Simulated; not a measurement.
# B2Sn5Rh6, PBE: a self-consistent calculation at fixed positions

Program: an electronic-structure code (development build), plane waves with its own PAW datasets. The cell matches entry 1510817 of the Crystallography Open Database, at 1.038 times its volume per atom.

## Input

Lengths are in Å, energies in eV and positions fractional. Keys for the starting density, mixing and convergence are left out.

```yaml
crystal:
  lattice:
    - [3.314483, 5.740848, 0.0]
    - [-3.314483, 5.740848, 0.0]
    - [0.0, 0.0, 5.642112]
  atoms:
    - { symbol: B, position: [0.0, 0.0, 0.5] }
    - { symbol: Sn, position: [0.0, 0.5982, 0.0] }
    - { symbol: Sn, position: [0.5982, 0.4018, 0.0] }
    - { symbol: Sn, position: [0.4018, 0.0, 0.0] }
    - { symbol: B, position: [0.0, 0.0, 0.0] }
    - { symbol: Sn, position: [0.3333, 0.3334, 0.5] }
    - { symbol: Sn, position: [0.6667, 0.6666, 0.5] }
    - { symbol: Rh, position: [0.2551, 0.7449, 0.2542] }
    - { symbol: Rh, position: [0.7449, 0.0, 0.7458] }
    - { symbol: Rh, position: [0.0, 0.2551, 0.2542] }
    - { symbol: Rh, position: [0.2551, 0.7449, 0.7458] }
    - { symbol: Rh, position: [0.7449, 0.0, 0.2542] }
    - { symbol: Rh, position: [0.0, 0.2551, 0.7458] }
kpoints:
  mp_grid: { grid: [3, 3, 3], shift: [0.0, 0.0, 0.5] }
magnetization:
  spin_polarized: false
scf:
  occupations: { method: fermi_dirac }
  lower_state_search: "off"
hamiltonian:
  pseudopotentials: { kind: paw }
  xc: pbe
basis:
  ecutwfc: 420
```

## Result

- Free energy: -68856.0654 eV per cell, -5296.6204 eV per atom (its zero depends on the PAW datasets)
- Energy extrapolated to zero smearing: -68855.9983 eV per cell
- Valence electrons: 178
- k-points at the start of the run: 8
- Spin: not polarised

Electrons near each atom are the smooth valence density's integral over a sphere (radii in Å: B 1.15, Sn 1.40, Rh 1.40). The spheres may overlap, only waves up to 11 Å⁻¹ are summed, and the values aren't ionic charges.

| Atom | Electrons |
|---|---|
| B 1 | 3.03 |
| Sn 2 | 12.38 |
| Sn 3 | 12.38 |
| Sn 4 | 12.38 |
| B 5 | 3.04 |
| Sn 6 | 12.20 |
| Sn 7 | 12.20 |
| Rh 8 | 16.49 |
| Rh 9 | 16.49 |
| Rh 10 | 16.49 |
| Rh 11 | 16.49 |
| Rh 12 | 16.49 |
| Rh 13 | 16.49 |

Long-wave Fourier components of the smooth valence density, as its integral over the cell times exp(-iG·r), in electrons:

| h k l | d, Å | Re | Im |
|---|---|---|---|
| 0 1 0 | 5.741 | 13.4 | 0.00 |
| 1 0 0 | 5.741 | 13.5 | 0.00 |
| 1 1 0 | 5.741 | 13.5 | 0.00 |
| 0 0 1 | 5.642 | 9.22 | 0.00 |
| 0 1 1 | 4.024 | 3.07 | 0.00 |
| 0 1 -1 | 4.024 | 3.07 | 0.00 |
| 1 0 1 | 4.024 | 3.06 | 0.00 |
| 1 0 -1 | 4.024 | 3.06 | 0.00 |
| 1 1 1 | 4.024 | 3.06 | 0.00 |
| 1 1 -1 | 4.024 | 3.06 | 0.00 |
| 1 -1 0 | 3.314 | -15.4 | 29.2 |
| 1 2 0 | 3.314 | -15.4 | 29.2 |
| 2 1 0 | 3.314 | -15.4 | -29.2 |
| 0 2 0 | 2.870 | -12.8 | 0.00 |

This state isn't known to be the ground state.
